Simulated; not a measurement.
# La3Bi3Sn3NiSr, a composed functional: a self-consistent calculation at fixed positions

Program: an electronic-structure code (development build), plane waves with its own PAW datasets. The cell is a stack of two films. It was generated, and needn't be a real material.

## Input

Lengths are in Å, energies in eV and positions fractional. Keys for the starting density, mixing and convergence are left out.

```yaml
crystal:
  lattice:
    - [4.654775, 0.007267, 0.018897]
    - [0.007267, 4.472994, 0.069726]
    - [0.06243, 0.23036, 15.268333]
  atoms:
    - { symbol: La, position: [0.98728, 0.915629, 0.094297] }
    - { symbol: La, position: [0.429702, 0.42156, 0.303295] }
    - { symbol: La, position: [0.927453, 0.885515, 0.511989] }
    - { symbol: Bi, position: [0.437091, 0.345825, 0.101319] }
    - { symbol: Bi, position: [0.881184, 0.877764, 0.324841] }
    - { symbol: Bi, position: [0.481409, 0.40991, 0.532719] }
    - { symbol: Sn, position: [0.616264, 0.858496, 0.715358] }
    - { symbol: Sn, position: [0.127198, 0.363684, 0.689933] }
    - { symbol: Sn, position: [0.597458, 0.363747, 0.912127] }
    - { symbol: Ni, position: [0.70023, 0.348568, 0.766106] }
    - { symbol: Sr, position: [0.161437, 0.793341, 0.886243] }
kpoints:
  mp_grid: { grid: [4, 4, 2], shift: [0.5, 0.0, 0.5] }
magnetization:
  spin_polarized: false
scf:
  occupations: { method: gaussian, width: 0.0108 }
  lower_state_search: "off"
hamiltonian:
  pseudopotentials: { kind: paw }
  xc: { exchange: r2scan, correlation: pbesol }
basis:
  ecutwfc: 500
```

## Result

- Free energy: -83661.2063 eV per cell, -7605.5642 eV per atom (its zero depends on the PAW datasets)
- Energy extrapolated to zero smearing: -83661.2060 eV per cell
- Valence electrons: 148
- k-points at the start of the run: 16
- Spin: not polarised

Electrons near each atom are the smooth valence density's integral over a sphere (radii in Å: La 1.40, Bi 1.40, Sn 1.40, Ni 1.38, Sr 1.40). The spheres may overlap, only waves up to 11 Å⁻¹ are summed, and the values aren't ionic charges.

| Atom | Electrons |
|---|---|
| La 1 | 8.25 |
| La 2 | 8.21 |
| La 3 | 8.30 |
| Bi 4 | 13.15 |
| Bi 5 | 13.20 |
| Bi 6 | 13.08 |
| Sn 7 | 12.40 |
| Sn 8 | 12.32 |
| Sn 9 | 12.47 |
| Ni 10 | 18.20 |
| Sr 11 | 8.14 |

Long-wave Fourier components of the smooth valence density, as its integral over the cell times exp(-iG·r), in electrons:

| h k l | d, Å | Re | Im |
|---|---|---|---|
| 0 0 1 | 15.262 | -1.66 | 23.5 |
| 0 0 2 | 7.631 | -17.0 | -2.18 |
| 0 0 3 | 5.088 | 2.84 | -15.9 |
| 1 0 0 | 4.655 | -17.3 | 17.9 |
| 0 1 0 | 4.471 | -17.4 | -17.1 |
| 1 0 1 | 4.462 | -18.5 | -12.3 |
| 1 0 -1 | 4.442 | 6.54 | 5.70 |
| 0 1 1 | 4.327 | 11.0 | -21.8 |
| 0 1 -1 | 4.256 | -15.7 | 6.26 |
| 1 0 2 | 3.988 | -14.6 | -11.9 |
| 1 0 -2 | 3.960 | 10.5 | -17.9 |
| 0 1 2 | 3.911 | -7.97 | 5.57 |
| 0 0 4 | 3.816 | 7.29 | -12.5 |
| 0 1 -2 | 3.807 | 10.3 | 1.20 |

This state isn't known to be the ground state.
